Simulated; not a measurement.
# O6TiScB2, a composed functional: a self-consistent calculation at fixed positions

Program: an electronic-structure code (development build), plane waves with its own PAW datasets. The cell is a crystal's, with a point defect. It was generated, and needn't be a real material.

## Input

Lengths are in Å, energies in eV and positions fractional. Keys for the starting density, mixing and convergence are left out.

```yaml
crystal:
  lattice:
    - [2.357761, 4.074459, 0.038133]
    - [-2.247659, 4.010892, 0.023325]
    - [-0.020908, -2.65727, 5.094075]
  atoms:
    - { symbol: O, position: [0.939119, 0.244155, 0.745528] }
    - { symbol: O, position: [0.551087, 0.963393, 0.753155] }
    - { symbol: O, position: [0.241375, 0.557013, 0.766767] }
    - { symbol: O, position: [0.034525, 0.753461, 0.243746] }
    - { symbol: O, position: [0.466353, 0.042726, 0.254145] }
    - { symbol: O, position: [0.749503, 0.443826, 0.230753] }
    - { symbol: Ti, position: [0.008612, 0.997649, 0.999356] }
    - { symbol: Sc, position: [0.49596, 0.526059, 0.506182] }
    - { symbol: B, position: [0.237358, 0.253623, 0.744749] }
    - { symbol: B, position: [0.773568, 0.744102, 0.253177] }
kpoints:
  mp_grid: { grid: [3, 3, 2], shift: [0, 0, 0] }
magnetization:
  spin_polarized: false
scf:
  occupations: { method: fermi_dirac }
hamiltonian:
  pseudopotentials: { kind: paw }
  xc:
    exchange: pbe
    correlation: pbe
    exx: { coeff: 0.495, omega: 0.157 }
total_charge: 2
basis:
  ecutwfc: 420
```

## Result

The hybrid ran on the mesh above. Its free energy and density were then corrected to a 5×5×4 mesh, by adding the change that a PBE run showed between the two meshes.

- Free energy: -8379.8358 eV per cell, -837.9836 eV per atom (its zero depends on the PAW datasets)
- Valence electrons: 63
- k-points at the start of the run: 10
- Spin: not polarised

Electrons near each atom are the smooth valence density's integral over a sphere (radii in Å: O 0.95, Ti 1.40, Sc 1.40, B 1.15). The spheres may overlap, only waves up to 11 Å⁻¹ are summed, and the values aren't ionic charges.

| Atom | Electrons |
|---|---|
| O 1 | 5.88 |
| O 2 | 5.85 |
| O 3 | 5.93 |
| O 4 | 6.00 |
| O 5 | 5.76 |
| O 6 | 5.87 |
| Ti 7 | 10.84 |
| Sc 8 | 9.63 |
| B 9 | 4.99 |
| B 10 | 5.55 |

Long-wave Fourier components of the smooth valence density, as its integral over the cell times exp(-iG·r), in electrons:

| h k l | d, Å | Re | Im |
|---|---|---|---|
| 0 0 1 | 5.114 | 2.07 | 0.47 |
| 1 0 0 | 3.927 | 1.42 | 0.77 |
| 1 1 -1 | 3.894 | 1.15 | 0.01 |
| 0 1 0 | 3.831 | 1.26 | 1.17 |
| 1 1 0 | 3.598 | 8.57 | -0.06 |
| 1 0 -1 | 3.562 | 7.67 | 0.01 |
| 0 1 -1 | 3.512 | 6.65 | -0.56 |
| 1 0 1 | 2.802 | 18.1 | -0.35 |
| 1 1 -2 | 2.762 | 18.8 | -1.10 |
| 0 1 1 | 2.756 | 16.4 | -0.55 |
| 0 0 2 | 2.557 | -14.3 | -0.66 |
| 1 1 1 | 2.462 | 1.11 | 1.35 |
| 1 0 -2 | 2.431 | -1.43 | -1.08 |
| 0 1 -2 | 2.422 | 0.64 | 0.11 |

This state isn't known to be the ground state.
